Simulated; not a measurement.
# Cu2O4Ca4Cl4, PBE: a self-consistent calculation at fixed positions

Program: an electronic-structure code (development build), plane waves with its own PAW datasets. The cell is a slab in vacuum. It was generated, and needn't be a real material.

## Input

Lengths are in Å, energies in eV and positions fractional. Keys for the starting density, mixing and convergence are left out.

```yaml
crystal:
  lattice:
    - [7.830463, 0.0, 0.0]
    - [0.880484, 3.725399, 0.0]
    - [0.0, 0.0, 14.352931]
  atoms:
    - { symbol: Cu, position: [0.046825, 0.967748, 0.069099] }
    - { symbol: Cu, position: [0.165662, 0.916913, 0.33838] }
    - { symbol: O, position: [0.022601, 0.471373, 0.070694] }
    - { symbol: O, position: [0.169358, 0.387648, 0.327494] }
    - { symbol: O, position: [0.091845, 0.950826, 0.199325] }
    - { symbol: O, position: [0.239859, 0.908023, 0.461861] }
    - { symbol: Ca, position: [0.295851, 0.331247, 0.172598] }
    - { symbol: Ca, position: [0.420304, 0.306186, 0.435679] }
    - { symbol: Ca, position: [0.920446, 0.556417, 0.228322] }
    - { symbol: Ca, position: [0.05005, 0.4988, 0.47264] }
    - { symbol: Cl, position: [0.688259, 0.162549, 0.120253] }
    - { symbol: Cl, position: [0.829639, 0.074223, 0.372769] }
    - { symbol: Cl, position: [0.384512, 0.840591, 0.02765] }
    - { symbol: Cl, position: [0.489161, 0.743659, 0.279154] }
kpoints:
  mp_grid: { grid: [3, 5, 1], shift: [0.0, 0.5, 0.0] }
magnetization:
  spin_polarized: false
scf:
  occupations: { method: fermi_dirac }
  lower_state_search: "off"
hamiltonian:
  pseudopotentials: { kind: paw }
  xc: pbe
basis:
  ecutwfc: 420
```

## Result

- Free energy: -27118.1931 eV per cell, -1937.0138 eV per atom (its zero depends on the PAW datasets)
- Energy extrapolated to zero smearing: -27118.0899 eV per cell
- Valence electrons: 130
- k-points at the start of the run: 8
- Spin: not polarised

Electrons near each atom are the smooth valence density's integral over a sphere (radii in Å: Cu 1.40, O 0.95, Ca 1.40, Cl 1.28). The spheres may overlap, only waves up to 11 Å⁻¹ are summed, and the values aren't ionic charges.

| Atom | Electrons |
|---|---|
| Cu 1 | 18.85 |
| Cu 2 | 19.51 |
| O 3 | 5.59 |
| O 4 | 5.75 |
| O 5 | 5.69 |
| O 6 | 5.67 |
| Ca 7 | 8.52 |
| Ca 8 | 8.47 |
| Ca 9 | 8.61 |
| Ca 10 | 8.56 |
| Cl 11 | 6.17 |
| Cl 12 | 6.26 |
| Cl 13 | 6.15 |
| Cl 14 | 6.26 |

Long-wave Fourier components of the smooth valence density, as its integral over the cell times exp(-iG·r), in electrons:

| h k l | d, Å | Re | Im |
|---|---|---|---|
| 0 0 1 | 14.353 | -0.64 | -79.7 |
| 1 0 0 | 7.620 | 35.5 | -40.1 |
| 0 0 2 | 7.176 | 5.59 | 1.93 |
| 1 0 1 | 6.731 | -15.8 | -12.5 |
| 1 0 -1 | 6.731 | 30.1 | 31.2 |
| 1 0 2 | 5.224 | 14.4 | -11.7 |
| 1 0 -2 | 5.224 | -8.09 | 3.26 |
| 0 0 3 | 4.784 | 7.69 | -32.0 |
| 1 0 3 | 4.052 | -4.20 | -20.8 |
| 1 0 -3 | 4.052 | 14.4 | 4.86 |
| 2 0 0 | 3.810 | 10.5 | -16.9 |
| 0 1 0 | 3.725 | 19.7 | 3.98 |
| 1 1 0 | 3.699 | 16.6 | -3.67 |
| 2 0 1 | 3.683 | 3.29 | -1.16 |

This state isn't known to be the ground state.
